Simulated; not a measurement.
# SnPd2, PBE: a self-consistent calculation at fixed positions

Program: an electronic-structure code (development build), plane waves with its own PAW datasets. The cell is a crystal's, with a point defect. It was generated, and needn't be a real material.

## Input

Lengths are in Å, energies in eV and positions fractional. Keys for the starting density, mixing and convergence are left out.

```yaml
crystal:
  lattice:
    - [0.123383, 3.27598, 3.335168]
    - [3.373802, 0.068383, 3.390168]
    - [3.40073, 3.357908, 0.041455]
  atoms:
    - { symbol: Sn, position: [0.485633, 0.495602, 0.491746] }
    - { symbol: Pd, position: [0.242206, 0.200577, 0.272741] }
    - { symbol: Pd, position: [0.710931, 0.737044, 0.786106] }
kpoints:
  mp_grid: { grid: [5, 5, 5], shift: [0.5, 0.5, 0.0] }
magnetization:
  spin_polarized: false
scf:
  occupations: { method: methfessel_paxton, width: 0.0152 }
  lower_state_search: "off"
hamiltonian:
  pseudopotentials: { kind: paw }
  xc: pbe
basis:
  ecutwfc: 420
```

## Result

- Free energy: -19970.2584 eV per cell, -6656.7528 eV per atom (its zero depends on the PAW datasets)
- Energy extrapolated to zero smearing: -19970.2584 eV per cell
- Valence electrons: 50
- k-points at the start of the run: 63
- Spin: not polarised

Electrons near each atom are the smooth valence density's integral over a sphere (radii in Å: Sn 1.40, Pd 1.40). The spheres may overlap, only waves up to 11 Å⁻¹ are summed, and the values aren't ionic charges.

| Atom | Electrons |
|---|---|
| Sn 1 | 12.17 |
| Pd 2 | 17.06 |
| Pd 3 | 17.06 |

Long-wave Fourier components of the smooth valence density, as its integral over the cell times exp(-iG·r), in electrons:

| h k l | d, Å | Re | Im |
|---|---|---|---|
| 1 1 1 | 3.919 | -11.3 | -1.91 |
| 0 0 1 | 3.855 | -8.54 | -0.72 |
| 0 1 0 | 3.811 | -6.55 | 0.35 |
| 1 0 0 | 3.729 | -12.1 | -1.24 |
| 1 1 0 | 3.341 | -14.9 | -7.45 |
| 0 1 1 | 3.322 | -16.0 | 0.43 |
| 1 0 1 | 3.280 | -16.1 | 2.20 |
| 1 2 1 | 2.391 | 23.7 | 7.68 |
| 1 1 2 | 2.389 | 25.0 | 0.92 |
| 0 1 -1 | 2.347 | 23.3 | 6.66 |
| 2 1 1 | 2.335 | 23.5 | 7.12 |
| 1 0 -1 | 2.322 | 23.3 | 6.10 |
| 1 -1 0 | 2.283 | 23.5 | -0.46 |
| 1 2 2 | 2.043 | -1.93 | -0.77 |

This state isn't known to be the ground state.
